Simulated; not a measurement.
# Bi3Sm, PBEsol with spin-orbit coupling: a self-consistent calculation at fixed positions

Program: an electronic-structure code (development build), plane waves with its own PAW datasets. The cell is a known structure type with other elements put in, then strained and with its atoms displaced. It was generated, and needn't be a real material.

## Input

Lengths are in Å, energies in eV and positions fractional. Keys for the starting density, mixing and convergence are left out.

```yaml
crystal:
  lattice:
    - [4.843488, -0.014805, 0.01884]
    - [-0.014805, 4.917958, 0.033435]
    - [0.01884, 0.033435, 4.849444]
  atoms:
    - { symbol: Bi, position: [0.98558, 0.533381, 0.539696] }
    - { symbol: Bi, position: [0.486542, 0.023087, 0.535295] }
    - { symbol: Bi, position: [0.478894, 0.573819, 0.969036] }
    - { symbol: Sm, position: [0.051584, 0.149726, 0.973998], spin: 5, spin_axis: [0.00388, 0.00689, 0.99997] }
kpoints:
  mp_grid: { grid: [4, 4, 4], shift: [0.0, 0.0, 0.5] }
magnetization:
  noncollinear: true
  spin_orbit: true
scf:
  occupations: { method: fermi_dirac }
hamiltonian:
  pseudopotentials: { kind: paw_fr }
  xc: pbesol
basis:
  ecutwfc: 420
```

## Result

- Free energy: -45002.8168 eV per cell, -11250.7042 eV per atom (its zero depends on the PAW datasets)
- Energy extrapolated to zero smearing: -45002.6853 eV per cell
- Valence electrons: 61
- k-points at the start of the run: 64
- Spin: spinor wavefunctions
- Total spin moment of the cell: about (0.3, -2.1, 5.3) μB

Electrons near each atom are the smooth valence density's integral over a sphere (radii in Å: Bi 1.40, Sm 1.40). The spheres may overlap, only waves up to 11 Å⁻¹ are summed, and the values aren't ionic charges. The spin moments are the program's own, under a smooth weight round each atom that overlaps its neighbours', so an atom can show some of a neighbour's spin and they needn't add up to the total.

| Atom | Electrons | Spin moment (x, y, z), μB |
|---|---|---|
| Bi 1 | 12.99 | 0.00, 0.00, 0.00 |
| Bi 2 | 12.95 | 0.00, 0.00, 0.00 |
| Bi 3 | 12.98 | 0.00, 0.00, 0.00 |
| Sm 4 | 13.89 | 0.26, -1.96, 4.88 |

Long-wave Fourier components of the smooth valence density, as its integral over the cell times exp(-iG·r), in electrons:

| h k l | d, Å | Re | Im |
|---|---|---|---|
| 0 1 0 | 4.918 | -2.96 | -4.10 |
| 0 0 1 | 4.849 | 1.01 | 9.57 |
| 1 0 0 | 4.843 | 0.24 | -5.37 |
| 0 1 1 | 3.477 | -2.08 | -5.30 |
| 1 -1 0 | 3.461 | -1.99 | 6.07 |
| 1 0 1 | 3.440 | 1.14 | -4.28 |
| 1 1 0 | 3.440 | -6.66 | -10.7 |
| 0 1 -1 | 3.429 | -2.89 | -3.60 |
| 1 0 -1 | 3.413 | -0.34 | -4.40 |
| 1 1 1 | 2.826 | 25.0 | -13.1 |
| 1 -1 -1 | 2.823 | 27.1 | 13.6 |
| 1 -1 1 | 2.812 | 25.6 | 11.4 |
| 1 1 -1 | 2.786 | 21.7 | -9.55 |
| 0 2 0 | 2.459 | 13.0 | -15.9 |

This state isn't known to be the ground state. An open f shell has many self-consistent states, and a run often ends in a higher one.
